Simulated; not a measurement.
# As4Au2Cl2, a composed functional: a self-consistent calculation at fixed positions

Program: an electronic-structure code (development build), plane waves with its own PAW datasets. The cell is a known structure type with other elements put in, at an estimated volume. It was generated, and needn't be a real material.

## Input

Lengths are in Å, energies in eV and positions fractional. Keys for the starting density, mixing and convergence are left out.

```yaml
crystal:
  lattice:
    - [3.717173, 0.0, 0.0]
    - [1.858586, -5.486528, 0.0]
    - [0.0, 0.0, -8.112128]
  atoms:
    - { symbol: As, position: [0.61077, 0.77846, 0.94839] }
    - { symbol: As, position: [0.38923, 0.22154, 0.44839] }
    - { symbol: As, position: [0.38923, 0.22154, 0.05161] }
    - { symbol: As, position: [0.61077, 0.77846, 0.55161] }
    - { symbol: Au, position: [0.08659, 0.82682, 0.75] }
    - { symbol: Au, position: [0.91341, 0.17318, 0.25] }
    - { symbol: Cl, position: [0.8391, 0.3218, 0.75] }
    - { symbol: Cl, position: [0.1609, 0.6782, 0.25] }
kpoints:
  mp_grid: { grid: [5, 4, 3], shift: [0.5, 0.5, 0.5] }
magnetization:
  spin_polarized: false
scf:
  occupations: { method: methfessel_paxton, width: 0.054 }
  lower_state_search: "off"
hamiltonian:
  pseudopotentials: { kind: paw }
  xc: { exchange: { rpw86: 0.8, pbe: 0.2 }, correlation: pbesol }
basis:
  ecutwfc: 420
```

## Result

- Free energy: -48198.6695 eV per cell, -6024.8337 eV per atom (its zero depends on the PAW datasets)
- Energy extrapolated to zero smearing: -48198.6688 eV per cell
- Valence electrons: 112
- k-points at the start of the run: 20
- Spin: not polarised

Electrons near each atom are the smooth valence density's integral over a sphere (radii in Å: As 1.40, Au 1.40, Cl 1.28). The spheres may overlap, only waves up to 11 Å⁻¹ are summed, and the values aren't ionic charges.

| Atom | Electrons |
|---|---|
| As 1 | 14.00 |
| As 2 | 14.00 |
| As 3 | 14.00 |
| As 4 | 14.00 |
| Au 5 | 18.09 |
| Au 6 | 18.09 |
| Cl 7 | 6.17 |
| Cl 8 | 6.17 |

Long-wave Fourier components of the smooth valence density, as its integral over the cell times exp(-iG·r), in electrons:

| h k l | d, Å | Re | Im |
|---|---|---|---|
| 0 1 0 | 5.487 | 19.2 | 0.00 |
| 0 1 1 | 4.545 | -32.8 | 0.00 |
| 0 1 -1 | 4.545 | 32.8 | 0.00 |
| 0 0 2 | 4.056 | -1.02 | 0.00 |
| 1 1 0 | 3.521 | -6.55 | 0.00 |
| 1 0 0 | 3.521 | -6.56 | 0.00 |
| 0 1 2 | 3.262 | -2.11 | 0.00 |
| 0 1 -2 | 3.262 | -2.11 | 0.00 |
| 1 1 1 | 3.230 | 2.17 | 0.00 |
| 1 1 -1 | 3.230 | -2.17 | 0.00 |
| 1 0 1 | 3.230 | -2.16 | 0.00 |
| 1 0 -1 | 3.230 | 2.16 | 0.00 |
| 0 2 0 | 2.743 | -51.2 | 0.00 |
| 1 0 2 | 2.659 | -43.4 | 0.00 |

This state isn't known to be the ground state.
